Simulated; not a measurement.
# Si4Ag2, PBE: a self-consistent calculation at fixed positions

Program: an electronic-structure code (development build), plane waves with its own PAW datasets. The cell is a known structure type with other elements put in, then strained and with its atoms displaced. It was generated, and needn't be a real material.

## Input

Lengths are in Å, energies in eV and positions fractional. Keys for the starting density, mixing and convergence are left out.

```yaml
crystal:
  lattice:
    - [3.742605, 0.054938, -0.060315]
    - [1.762309, -7.471898, 0.044816]
    - [0.059806, 0.037471, -3.62104]
  atoms:
    - { symbol: Si, position: [0.419619, 0.097056, 0.806753] }
    - { symbol: Si, position: [0.532802, 0.879135, 0.189224] }
    - { symbol: Ag, position: [0.119867, 0.780499, 0.717616] }
    - { symbol: Ag, position: [0.904106, 0.202782, 0.319616] }
    - { symbol: Si, position: [0.710377, 0.511451, 0.753569] }
    - { symbol: Si, position: [0.247373, 0.522147, 0.176399] }
kpoints:
  mp_grid: { grid: [5, 3, 5], shift: [0.0, 0.0, 0.0] }
magnetization:
  spin_polarized: false
scf:
  occupations: { method: fermi_dirac }
  lower_state_search: "off"
hamiltonian:
  pseudopotentials: { kind: paw }
  xc: pbe
basis:
  ecutwfc: 420
```

## Result

- Free energy: -17720.5588 eV per cell, -2953.4265 eV per atom (its zero depends on the PAW datasets)
- Energy extrapolated to zero smearing: -17720.5082 eV per cell
- Valence electrons: 54
- k-points at the start of the run: 38
- Spin: not polarised

Electrons near each atom are the smooth valence density's integral over a sphere (radii in Å: Si 1.40, Ag 1.40). The spheres may overlap, only waves up to 11 Å⁻¹ are summed, and the values aren't ionic charges.

| Atom | Electrons |
|---|---|
| Si 1 | 3.38 |
| Si 2 | 3.43 |
| Ag 3 | 18.28 |
| Ag 4 | 18.09 |
| Si 5 | 3.33 |
| Si 6 | 3.35 |

Long-wave Fourier components of the smooth valence density, as its integral over the cell times exp(-iG·r), in electrons:

| h k l | d, Å | Re | Im |
|---|---|---|---|
| 0 1 0 | 7.496 | 7.07 | 1.49 |
| 0 2 0 | 3.748 | -21.2 | -3.30 |
| 1 0 0 | 3.653 | 18.6 | -2.19 |
| 0 0 1 | 3.619 | -6.87 | 1.23 |
| 1 1 0 | 3.604 | 20.0 | -1.21 |
| 0 1 -1 | 3.284 | 20.8 | 4.05 |
| 0 1 1 | 3.234 | -24.7 | 1.86 |
| 1 -1 0 | 3.036 | -11.5 | 1.36 |
| 1 2 0 | 2.954 | -11.2 | -0.59 |
| 0 2 -1 | 2.629 | 15.5 | 3.31 |
| 1 0 1 | 2.619 | 6.53 | -1.98 |
| 1 1 1 | 2.588 | -17.9 | 2.68 |
| 0 2 1 | 2.578 | -2.23 | 0.25 |
| 1 0 -1 | 2.526 | -18.2 | -0.93 |

This state isn't known to be the ground state.
